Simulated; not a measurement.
# CaF6PdNa, PBEsol: a self-consistent calculation at fixed positions

Program: an electronic-structure code (development build), plane waves with its own PAW datasets. The cell is a crystal's, with a point defect. It was generated, and needn't be a real material.

## Input

Lengths are in Å, energies in eV and positions fractional. Keys for the starting density, mixing and convergence are left out.

```yaml
crystal:
  lattice:
    - [2.75936, 4.831165, 0.1084]
    - [-2.581603, 4.728537, 0.089565]
    - [-2.623205, 1.649067, 5.090656]
  atoms:
    - { symbol: Ca, position: [0.485424, 0.008721, 0.483697] }
    - { symbol: F, position: [0.247397, 0.852822, 0.787296] }
    - { symbol: F, position: [0.869756, 0.495605, 0.782821] }
    - { symbol: F, position: [0.628907, 0.106446, 0.802886] }
    - { symbol: F, position: [0.742107, 0.160483, 0.214709] }
    - { symbol: F, position: [0.075336, 0.562675, 0.175607] }
    - { symbol: F, position: [0.369193, 0.910991, 0.207671] }
    - { symbol: Pd, position: [0.01072, 0.007229, 0.99718] }
    - { symbol: Na, position: [0.248429, 0.479611, 0.805066] }
kpoints:
  mp_grid: { grid: [4, 5, 4], shift: [0.5, 0.0, 0.5] }
magnetization:
  spin_polarized: false
scf:
  occupations: { method: fermi_dirac }
  lower_state_search: "off"
hamiltonian:
  pseudopotentials: { kind: paw }
  xc: pbesol
total_charge: -2
basis:
  ecutwfc: 420
```

## Result

- Free energy: -14969.8664 eV per cell, -1663.3185 eV per atom (its zero depends on the PAW datasets)
- Energy extrapolated to zero smearing: -14969.7732 eV per cell
- Valence electrons: 81
- k-points at the start of the run: 40
- Spin: not polarised

Electrons near each atom are the smooth valence density's integral over a sphere (radii in Å: Ca 1.40, F 0.96, Pd 1.40, Na 1.40). The spheres may overlap, only waves up to 11 Å⁻¹ are summed, and the values aren't ionic charges.

| Atom | Electrons |
|---|---|
| Ca 1 | 8.77 |
| F 2 | 6.82 |
| F 3 | 6.79 |
| F 4 | 6.75 |
| F 5 | 6.74 |
| F 6 | 6.77 |
| F 7 | 6.76 |
| Pd 8 | 18.15 |
| Na 9 | 8.91 |

Long-wave Fourier components of the smooth valence density, as its integral over the cell times exp(-iG·r), in electrons:

| h k l | d, Å | Re | Im |
|---|---|---|---|
| 0 0 1 | 5.064 | 21.4 | 7.17 |
| 1 0 0 | 4.555 | 8.39 | -7.50 |
| 1 1 0 | 4.501 | 6.40 | 5.65 |
| 0 1 1 | 4.409 | 5.56 | -8.46 |
| 1 1 1 | 4.120 | 16.8 | 2.77 |
| 1 0 -1 | 3.973 | 18.1 | -3.60 |
| 0 1 0 | 3.901 | 18.5 | -0.61 |
| 1 0 1 | 3.001 | 21.0 | -2.17 |
| 0 1 2 | 2.947 | 19.0 | -1.05 |
| 1 1 -1 | 2.914 | 18.4 | 2.48 |
| 2 1 0 | 2.780 | 8.87 | -0.38 |
| 1 2 1 | 2.690 | 6.68 | -0.01 |
| 1 -1 -1 | 2.669 | 6.48 | -1.02 |
| 1 1 2 | 2.613 | 2.52 | -4.27 |

This state isn't known to be the ground state.
